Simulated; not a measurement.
# Hg2Cl2, LDA with spin-orbit coupling: a self-consistent calculation at fixed positions

Program: an electronic-structure code (development build), plane waves with its own PAW datasets. The cell matches entry 1011069 of the Crystallography Open Database, at 1.036 times its volume per atom.

## Input

Lengths are in Å, energies in eV and positions fractional. Keys for the starting density, mixing and convergence are left out.

```yaml
crystal:
  lattice:
    - [0.0, 4.523126, 0.0]
    - [4.523126, 0.0, 0.0]
    - [2.261563, 2.261563, -5.509714]
  atoms:
    - { symbol: Hg, position: [0.11, 0.11, 0.78] }
    - { symbol: Hg, position: [0.89, 0.89, 0.22] }
    - { symbol: Cl, position: [0.36, 0.36, 0.28] }
    - { symbol: Cl, position: [0.64, 0.64, 0.72] }
kpoints:
  mp_grid: { grid: [4, 4, 3], shift: [0.0, 0.0, 0.5] }
magnetization:
  noncollinear: true
  spin_orbit: true
scf:
  occupations: { method: fermi_dirac }
hamiltonian:
  pseudopotentials: { kind: paw_fr }
  xc: lda
basis:
  ecutwfc: 420
```

## Result

- Free energy: -29212.2488 eV per cell, -7303.0622 eV per atom (its zero depends on the PAW datasets)
- Energy extrapolated to zero smearing: -29212.2487 eV per cell
- Valence electrons: 54
- k-points at the start of the run: 17
- Spin: spinor wavefunctions, with every site's spin moment under 0.01 μB

Electrons near each atom are the smooth valence density's integral over a sphere (radii in Å: Hg 1.40, Cl 1.28). The spheres may overlap, only waves up to 11 Å⁻¹ are summed, and the values aren't ionic charges.

| Atom | Electrons |
|---|---|
| Hg 1 | 18.51 |
| Hg 2 | 18.51 |
| Cl 3 | 6.05 |
| Cl 4 | 6.05 |

Long-wave Fourier components of the smooth valence density, as its integral over the cell times exp(-iG·r), in electrons:

| h k l | d, Å | Re | Im |
|---|---|---|---|
| 0 0 1 | 5.510 | 4.33 | 0.00 |
| 0 1 0 | 4.184 | 17.5 | 0.00 |
| 0 1 1 | 4.184 | 17.5 | 0.00 |
| 1 0 0 | 4.184 | 17.5 | 0.00 |
| 1 0 1 | 4.184 | 17.5 | 0.00 |
| 1 1 1 | 3.198 | 33.7 | 0.00 |
| 1 -1 0 | 3.198 | 33.7 | 0.00 |
| 0 1 2 | 2.851 | -5.67 | 0.00 |
| 0 1 -1 | 2.851 | -5.67 | 0.00 |
| 1 0 2 | 2.851 | -5.67 | 0.00 |
| 1 0 -1 | 2.851 | -5.67 | 0.00 |
| 1 1 0 | 2.766 | 3.29 | 0.00 |
| 1 1 2 | 2.766 | 3.29 | 0.00 |
| 1 -1 1 | 2.766 | 3.29 | 0.00 |

This state isn't known to be the ground state.
